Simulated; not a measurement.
# Ge2Cl, r2SCAN: a self-consistent calculation at fixed positions

Program: an electronic-structure code (development build), plane waves with its own PAW datasets. The cell is a known structure type with other elements put in, at an estimated volume. It was generated, and needn't be a real material.

## Input

Lengths are in Å, energies in eV and positions fractional. Keys for the starting density, mixing and convergence are left out.

```yaml
crystal:
  lattice:
    - [0.0, 3.161683, 3.161683]
    - [3.161683, 0.0, 3.161683]
    - [3.161683, 3.161683, 0.0]
  atoms:
    - { symbol: Ge, position: [0.25, 0.25, 0.25] }
    - { symbol: Ge, position: [0.75, 0.75, 0.75] }
    - { symbol: Cl, position: [0.0, 0.0, 0.0] }
kpoints:
  mp_grid: { grid: [5, 5, 5], shift: [0.0, 0.0, 0.0] }
magnetization:
  spin_polarized: false
scf:
  occupations: { method: fermi_dirac }
  lower_state_search: "off"
hamiltonian:
  pseudopotentials: { kind: paw }
  xc: r2scan
basis:
  ecutwfc: 500
```

## Result

- Free energy: -9686.5290 eV per cell, -3228.8430 eV per atom (its zero depends on the PAW datasets)
- Energy extrapolated to zero smearing: -9686.4957 eV per cell
- Valence electrons: 35
- k-points at the start of the run: 10
- Spin: not polarised

Electrons near each atom are the smooth valence density's integral over a sphere (radii in Å: Ge 1.40, Cl 1.28). The spheres may overlap, only waves up to 11 Å⁻¹ are summed, and the values aren't ionic charges.

| Atom | Electrons |
|---|---|
| Ge 1 | 12.63 |
| Ge 2 | 12.63 |
| Cl 3 | 6.28 |

Long-wave Fourier components of the smooth valence density, as its integral over the cell times exp(-iG·r), in electrons:

| h k l | d, Å | Re | Im |
|---|---|---|---|
| 0 1 0 | 3.651 | 4.32 | 0.00 |
| 1 0 0 | 3.651 | 4.32 | 0.00 |
| 1 1 1 | 3.651 | 4.32 | 0.00 |
| 0 0 1 | 3.651 | 4.32 | 0.00 |
| 0 1 1 | 3.162 | -16.0 | 0.00 |
| 1 0 1 | 3.162 | -16.0 | 0.00 |
| 1 1 0 | 3.162 | -16.0 | 0.00 |
| 1 1 2 | 2.236 | 17.8 | 0.00 |
| 1 -1 0 | 2.236 | 17.8 | 0.00 |
| 0 1 -1 | 2.236 | 17.8 | 0.00 |
| 1 0 -1 | 2.236 | 17.8 | 0.00 |
| 1 2 1 | 2.236 | 17.8 | 0.00 |
| 2 1 1 | 2.236 | 17.8 | 0.00 |
| 0 2 1 | 1.907 | 1.14 | 0.00 |

This state isn't known to be the ground state.
